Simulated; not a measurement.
# Zn6C2H2, PBE: a self-consistent calculation at fixed positions

Program: an electronic-structure code (development build), plane waves with its own PAW datasets. The cell is a known structure type with other elements put in, at an estimated volume. It was generated, and needn't be a real material.

## Input

Lengths are in Å, energies in eV and positions fractional. Keys for the starting density, mixing and convergence are left out.

```yaml
crystal:
  lattice:
    - [2.585604, 4.478396, 0.0]
    - [-2.585604, 4.478396, 0.0]
    - [0.0, 0.0, 5.958065]
  atoms:
    - { symbol: Zn, position: [0.69118, 0.94259, 0.0] }
    - { symbol: Zn, position: [0.05741, 0.63377, 0.5] }
    - { symbol: Zn, position: [0.36623, 0.69118, 0.0] }
    - { symbol: Zn, position: [0.30882, 0.05741, 0.5] }
    - { symbol: Zn, position: [0.94259, 0.36623, 0.0] }
    - { symbol: Zn, position: [0.63377, 0.30882, 0.5] }
    - { symbol: C, position: [0.6667, 0.6666, 0.084] }
    - { symbol: C, position: [0.3334, 0.3333, 0.584] }
    - { symbol: H, position: [0.6667, 0.6666, 0.232] }
    - { symbol: H, position: [0.3334, 0.3333, 0.732] }
kpoints:
  mp_grid: { grid: [4, 4, 3], shift: [0.0, 0.0, 0.0] }
magnetization:
  spin_polarized: false
scf:
  occupations: { method: fermi_dirac, width: 0.0358 }
  lower_state_search: "off"
hamiltonian:
  pseudopotentials: { kind: paw }
  xc: pbe
basis:
  ecutwfc: 420
```

## Result

- Free energy: -20427.2947 eV per cell, -2042.7295 eV per atom (its zero depends on the PAW datasets)
- Energy extrapolated to zero smearing: -20427.2872 eV per cell
- Valence electrons: 82
- k-points at the start of the run: 26
- Spin: not polarised

Electrons near each atom are the smooth valence density's integral over a sphere (radii in Å: Zn 1.40, C 1.06, H 0.66). The spheres may overlap, only waves up to 11 Å⁻¹ are summed, and the values aren't ionic charges.

| Atom | Electrons |
|---|---|
| Zn 1 | 11.96 |
| Zn 2 | 11.95 |
| Zn 3 | 11.96 |
| Zn 4 | 11.96 |
| Zn 5 | 11.96 |
| Zn 6 | 11.96 |
| C 7 | 5.42 |
| C 8 | 5.42 |
| H 9 | 1.20 |
| H 10 | 1.20 |

Long-wave Fourier components of the smooth valence density, as its integral over the cell times exp(-iG·r), in electrons:

| h k l | d, Å | Re | Im |
|---|---|---|---|
| 0 1 0 | 4.478 | -5.80 | 0.00 |
| 1 0 0 | 4.478 | -5.80 | 0.00 |
| 1 1 0 | 4.478 | -5.80 | 0.00 |
| 0 1 1 | 3.580 | 3.80 | 14.5 |
| 0 1 -1 | 3.580 | -3.80 | 14.5 |
| 1 0 1 | 3.580 | 3.80 | 14.5 |
| 1 0 -1 | 3.580 | -3.80 | 14.5 |
| 1 1 1 | 3.580 | -3.80 | -14.5 |
| 1 1 -1 | 3.580 | 3.80 | -14.5 |
| 0 0 2 | 2.979 | 51.6 | -4.89 |
| 1 -1 0 | 2.586 | -15.0 | 0.00 |
| 1 2 0 | 2.586 | -15.0 | 0.00 |
| 2 1 0 | 2.586 | -15.0 | 0.00 |
| 0 1 2 | 2.480 | -1.96 | 2.03 |

This state isn't known to be the ground state.
